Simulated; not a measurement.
# ErFH, r2SCAN: a self-consistent calculation at fixed positions

Program: an electronic-structure code (development build), plane waves with its own PAW datasets. The system is an isolated atom, molecule or cluster in a periodic box.

## Input

Lengths are in Å, energies in eV and positions fractional. Keys for the starting density, mixing and convergence are left out.

```yaml
crystal:
  lattice:
    - [11.634848, 0.0, 0.0]
    - [0.0, 11.634848, 0.0]
    - [0.0, 0.0, 11.634848]
  atoms:
    - { symbol: Er, position: [0.5, 0.5, 0.5] }
    - { symbol: F, position: [0.669895603, 0.5, 0.617861765] }
    - { symbol: H, position: [0.346711966, 0.5, 0.606340588] }
kpoints:
  mp_grid: { grid: [1, 1, 1], shift: [0.0, 0.0, 0.0] }
magnetization:
  spin_polarized: false
scf:
  occupations: { method: fermi_dirac }
hamiltonian:
  pseudopotentials: { kind: paw }
  xc: r2scan
basis:
  ecutwfc: 500
```

## Result

- Free energy: -12921.3855 eV per cell, -4307.1285 eV per atom (its zero depends on the PAW datasets)
- Energy extrapolated to zero smearing: -12921.1907 eV per cell
- Valence electrons: 30
- k-points at the start of the run: 1
- Spin: not polarised

Electrons near each atom are the smooth valence density's integral over a sphere (radii in Å: Er 1.40, F 0.96, H 0.66). The spheres may overlap, only waves up to 11 Å⁻¹ are summed, and the values aren't ionic charges.

| Atom | Electrons |
|---|---|
| Er 1 | 19.91 |
| F 2 | 6.65 |
| H 3 | 0.60 |

Long-wave Fourier components of the smooth valence density, as its integral over the cell times exp(-iG·r), in electrons:

| h k l | d, Å | Re | Im |
|---|---|---|---|
| 0 0 1 | 11.635 | -26.9 | 5.94 |
| 0 1 0 | 11.635 | -29.2 | 0.00 |
| 1 0 0 | 11.635 | -24.7 | 5.36 |
| 0 1 1 | 8.227 | 26.3 | -5.77 |
| 0 1 -1 | 8.227 | 26.3 | 5.77 |
| 1 0 1 | 8.227 | 19.3 | -6.72 |
| 1 0 -1 | 8.227 | 26.6 | -0.93 |
| 1 1 0 | 8.227 | 24.1 | -5.28 |
| 1 -1 0 | 8.227 | 24.1 | -5.28 |
| 1 1 1 | 6.717 | -18.8 | 6.58 |
| 1 1 -1 | 6.717 | -26.0 | 0.96 |
| 1 -1 1 | 6.717 | -18.8 | 6.58 |
| 1 -1 -1 | 6.717 | -26.0 | 0.96 |
| 0 0 2 | 5.817 | 19.8 | -8.18 |

This state isn't known to be the ground state.
